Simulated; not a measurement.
# SiLiSn, r2SCAN: a self-consistent calculation at fixed positions

Program: an electronic-structure code (development build), plane waves with its own PAW datasets. The cell is a known structure type with other elements put in, then strained and with its atoms displaced. It was generated, and needn't be a real material.

## Input

Lengths are in Å, energies in eV and positions fractional. Keys for the starting density, mixing and convergence are left out.

```yaml
crystal:
  lattice:
    - [0.027927, 3.238042, 3.259176]
    - [3.169018, 0.037589, 3.249514]
    - [3.242774, 3.302137, -0.036168]
  atoms:
    - { symbol: Si, position: [0.494887, 0.500158, 0.49648] }
    - { symbol: Li, position: [0.963999, 0.013201, 0.997205] }
    - { symbol: Sn, position: [0.253595, 0.256228, 0.235511] }
kpoints:
  mp_grid: { grid: [5, 5, 5], shift: [0.0, 0.0, 0.0] }
magnetization:
  spin_polarized: false
scf:
  occupations: { method: fermi_dirac, width: 0.0646 }
  lower_state_search: "off"
hamiltonian:
  pseudopotentials: { kind: paw }
  xc: r2scan
basis:
  ecutwfc: 500
```

## Result

- Free energy: -6882.2819 eV per cell, -2294.0940 eV per atom (its zero depends on the PAW datasets)
- Energy extrapolated to zero smearing: -6882.2659 eV per cell
- Valence electrons: 21
- k-points at the start of the run: 63
- Spin: not polarised

Electrons near each atom are the smooth valence density's integral over a sphere (radii in Å: Si 1.40, Li 1.40, Sn 1.40). The spheres may overlap, only waves up to 11 Å⁻¹ are summed, and the values aren't ionic charges.

| Atom | Electrons |
|---|---|
| Si 1 | 3.02 |
| Li 2 | 2.63 |
| Sn 3 | 12.32 |

Long-wave Fourier components of the smooth valence density, as its integral over the cell times exp(-iG·r), in electrons:

| h k l | d, Å | Re | Im |
|---|---|---|---|
| 0 0 1 | 3.806 | 1.18 | -9.68 |
| 1 1 1 | 3.750 | 0.00 | 9.87 |
| 1 0 0 | 3.707 | 0.03 | -9.15 |
| 0 1 0 | 3.691 | -0.07 | -9.70 |
| 1 1 0 | 3.272 | -5.59 | 0.88 |
| 1 0 1 | 3.250 | -5.60 | -0.07 |
| 0 1 1 | 3.191 | -5.51 | -0.55 |
| 0 1 -1 | 2.315 | 8.10 | -0.97 |
| 1 1 2 | 2.313 | 8.07 | 1.05 |
| 1 0 -1 | 2.300 | 7.96 | -0.36 |
| 2 1 1 | 2.297 | 7.92 | 0.67 |
| 1 2 1 | 2.268 | 7.89 | 0.08 |
| 1 -1 0 | 2.242 | 7.64 | 0.58 |
| 1 1 -1 | 1.985 | 0.70 | -4.87 |

This state isn't known to be the ground state.
